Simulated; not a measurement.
# Pr2P4, PBE: a self-consistent calculation at fixed positions

Program: an electronic-structure code (development build), plane waves with its own PAW datasets. The cell is a slab in vacuum. It was generated, and needn't be a real material.

## Input

Lengths are in Å, energies in eV and positions fractional. Keys for the starting density, mixing and convergence are left out.

```yaml
crystal:
  lattice:
    - [6.384734, 0.0, 0.0]
    - [-0.048833, 3.096345, 0.0]
    - [0.0, 0.0, 21.53700152]
  atoms:
    - { symbol: Pr, position: [0.989914, 0.002753, 0.52290147] }
    - { symbol: Pr, position: [0.476868, 0.508642, 0.39466961] }
    - { symbol: P, position: [0.39565, 0.998709, 0.55379121] }
    - { symbol: P, position: [0.611988, 0.923866, 0.49031141] }
    - { symbol: P, position: [0.135119, 0.464506, 0.43747269] }
    - { symbol: P, position: [0.888225, 0.552897, 0.60533039] }
kpoints:
  mp_grid: { grid: [3, 6, 1], shift: [0.0, 0.0, 0.0] }
magnetization:
  spin_polarized: false
scf:
  occupations: { method: methfessel_paxton, width: 0.0765 }
  lower_state_search: "off"
hamiltonian:
  pseudopotentials: { kind: paw }
  xc: pbe
efield:
  axis: 3
  dipole_correction: true
basis:
  ecutwfc: 420
```

## Result

- Free energy: -16887.5718 eV per cell, -2814.5953 eV per atom (its zero depends on the PAW datasets)
- Energy extrapolated to zero smearing: -16887.5712 eV per cell
- Valence electrons: 46
- k-points at the start of the run: 10
- Spin: not polarised

Electrons near each atom are the smooth valence density's integral over a sphere (radii in Å: Pr 1.40, P 1.39). The spheres may overlap, only waves up to 11 Å⁻¹ are summed, and the values aren't ionic charges.

| Atom | Electrons |
|---|---|
| Pr 1 | 11.13 |
| Pr 2 | 10.83 |
| P 3 | 4.62 |
| P 4 | 5.10 |
| P 5 | 4.81 |
| P 6 | 4.52 |

Long-wave Fourier components of the smooth valence density, as its integral over the cell times exp(-iG·r), in electrons:

| h k l | d, Å | Re | Im |
|---|---|---|---|
| 0 0 1 | 21.537 | -40.6 | -3.47 |
| 0 0 2 | 10.768 | 27.2 | 4.71 |
| 0 0 3 | 7.179 | -11.9 | -2.86 |
| 1 0 0 | 6.384 | -0.26 | -1.19 |
| 1 0 1 | 6.121 | -3.89 | 8.67 |
| 1 0 -1 | 6.121 | 1.71 | -6.62 |
| 1 0 2 | 5.492 | 8.56 | -12.1 |
| 1 0 -2 | 5.492 | 0.09 | 11.1 |
| 0 0 4 | 5.384 | 0.72 | -1.19 |
| 1 0 3 | 4.771 | -11.4 | 10.2 |
| 1 0 -3 | 4.771 | -3.83 | -10.9 |
| 0 0 5 | 4.307 | 3.75 | 5.57 |
| 1 0 4 | 4.116 | 11.0 | -4.46 |
| 1 0 -4 | 4.116 | 7.24 | 7.18 |

This state isn't known to be the ground state.
